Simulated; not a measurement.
# P2B2O8, a composed functional: a self-consistent calculation at fixed positions

Program: an electronic-structure code (development build), plane waves with its own PAW datasets. The cell is a crystal's, with a point defect. It was generated, and needn't be a real material.

## Input

Lengths are in Å, energies in eV and positions fractional. Keys for the starting density, mixing and convergence are left out.

```yaml
crystal:
  lattice:
    - [-2.161436, 2.204695, 3.300762]
    - [4.332836, -0.020718, 0.020016]
    - [2.120001, 6.492168, -3.248255]
  atoms:
    - { symbol: P, position: [0.997368, 0.004956, 0.987513] }
    - { symbol: P, position: [0.506598, 0.009612, 0.496312] }
    - { symbol: B, position: [0.139356, 0.257286, 0.62053] }
    - { symbol: O, position: [0.633477, 0.2656, 0.109126] }
    - { symbol: O, position: [0.299816, 0.25465, 0.070271] }
    - { symbol: O, position: [0.871055, 0.303425, 0.541797] }
    - { symbol: B, position: [0.227538, 0.115204, 0.492915] }
    - { symbol: O, position: [0.730367, 0.120075, 0.999186] }
    - { symbol: O, position: [0.033673, 0.965249, 0.79287] }
    - { symbol: O, position: [0.551712, 0.001848, 0.293042] }
    - { symbol: O, position: [0.392003, 0.626059, 0.631618] }
    - { symbol: O, position: [0.867122, 0.606266, 0.125036] }
kpoints:
  mp_grid: { grid: [5, 5, 3], shift: [0.0, 0.5, 0.5] }
magnetization:
  spin_polarized: false
scf:
  occupations: { method: gaussian, width: 0.0255 }
  lower_state_search: "off"
hamiltonian:
  pseudopotentials: { kind: paw }
  xc:
    exchange: { pbe: { weight: 1.0, kappa: 1.167, mu: 0.1468 } }
    correlation: lyp
basis:
  ecutwfc: 420
```

## Result

- Free energy: -6275.0428 eV per cell, -522.9202 eV per atom (its zero depends on the PAW datasets)
- Energy extrapolated to zero smearing: -6275.0428 eV per cell
- Valence electrons: 64
- k-points at the start of the run: 38
- Spin: not polarised

Electrons near each atom are the smooth valence density's integral over a sphere (radii in Å: P 1.39, B 1.15, O 0.95). The spheres may overlap, only waves up to 11 Å⁻¹ are summed, and the values aren't ionic charges.

| Atom | Electrons |
|---|---|
| P 1 | 9.58 |
| P 2 | 8.64 |
| B 3 | 5.28 |
| O 4 | 6.16 |
| O 5 | 5.98 |
| O 6 | 5.96 |
| B 7 | 3.70 |
| O 8 | 6.12 |
| O 9 | 6.00 |
| O 10 | 5.96 |
| O 11 | 6.00 |
| O 12 | 6.02 |

Long-wave Fourier components of the smooth valence density, as its integral over the cell times exp(-iG·r), in electrons:

| h k l | d, Å | Re | Im |
|---|---|---|---|
| 0 0 1 | 7.220 | 5.10 | -2.36 |
| 1 0 0 | 3.943 | -0.90 | 5.01 |
| 1 -1 0 | 3.731 | -4.00 | -0.22 |
| 0 1 1 | 3.721 | -1.25 | -4.15 |
| 1 0 1 | 3.651 | 10.5 | 14.6 |
| 0 1 0 | 3.637 | 9.47 | -12.7 |
| 0 0 2 | 3.610 | 10.6 | -16.2 |
| 1 -1 -1 | 3.606 | 14.0 | -18.5 |
| 1 0 -1 | 3.297 | -3.96 | -1.84 |
| 1 -1 1 | 3.084 | -1.21 | -0.44 |
| 0 1 2 | 3.054 | -6.43 | 0.03 |
| 0 1 -1 | 2.919 | 6.32 | -3.90 |
| 1 -1 -2 | 2.882 | -1.69 | 1.94 |
| 1 0 2 | 2.838 | 1.33 | 5.07 |

This state isn't known to be the ground state.
